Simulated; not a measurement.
# Li2SnCu, PBE: a self-consistent calculation at fixed positions

Program: an electronic-structure code (development build), plane waves with its own PAW datasets. The cell is strained, with displaced atoms. It was generated, and needn't be a real material.

## Input

Lengths are in Å, energies in eV and positions fractional. Keys for the starting density, mixing and convergence are left out.

```yaml
crystal:
  lattice:
    - [-0.036241, 3.306488, 3.194187]
    - [3.090397, 0.06548, 3.092466]
    - [3.130437, 3.244807, 0.02544]
  atoms:
    - { symbol: Li, position: [0.540556, 0.486424, 0.4625] }
    - { symbol: Sn, position: [0.971893, 0.059141, 0.012552] }
    - { symbol: Cu, position: [0.832486, 0.680496, 0.722984] }
    - { symbol: Li, position: [0.261579, 0.262962, 0.145608] }
kpoints:
  mp_grid: { grid: [5, 5, 5], shift: [0.0, 0.0, 0.0] }
magnetization:
  spin_polarized: false
scf:
  occupations: { method: cold, width: 0.2983 }
  lower_state_search: "off"
hamiltonian:
  pseudopotentials: { kind: paw }
  xc: pbe
basis:
  ecutwfc: 420
```

## Result

- Free energy: -13058.9973 eV per cell, -3264.7493 eV per atom (its zero depends on the PAW datasets)
- Energy extrapolated to zero smearing: -13058.9963 eV per cell
- Valence electrons: 39
- k-points at the start of the run: 63
- Spin: not polarised

Electrons near each atom are the smooth valence density's integral over a sphere (radii in Å: Li 1.40, Sn 1.40, Cu 1.40). The spheres may overlap, only waves up to 11 Å⁻¹ are summed, and the values aren't ionic charges.

| Atom | Electrons |
|---|---|
| Li 1 | 2.78 |
| Sn 2 | 12.50 |
| Cu 3 | 18.66 |
| Li 4 | 2.99 |

Long-wave Fourier components of the smooth valence density, as the integral over the cell of the density times exp(-iG·r), in electrons:

| h k l | d, Å | Re | Im |
|---|---|---|---|
| 1 0 0 | 3.732 | 15.2 | 13.9 |
| 1 1 1 | 3.674 | 7.49 | -16.6 |
| 0 0 1 | 3.639 | 6.07 | 12.6 |
| 0 1 0 | 3.576 | -0.13 | 8.54 |
| 1 0 1 | 3.241 | -5.16 | 4.89 |
| 1 1 0 | 3.128 | -6.51 | -0.49 |
| 0 1 1 | 3.128 | -4.36 | -12.6 |
| 2 1 1 | 2.297 | 20.5 | -5.48 |
| 1 1 2 | 2.253 | 19.7 | 2.97 |
| 1 -1 0 | 2.248 | 15.3 | -7.47 |
| 1 0 -1 | 2.239 | 17.9 | -8.09 |
| 0 1 -1 | 2.207 | 20.0 | 0.26 |
| 1 2 1 | 2.185 | 18.0 | 3.47 |
| 2 0 1 | 1.967 | -5.81 | -4.17 |

This state isn't known to be the ground state.
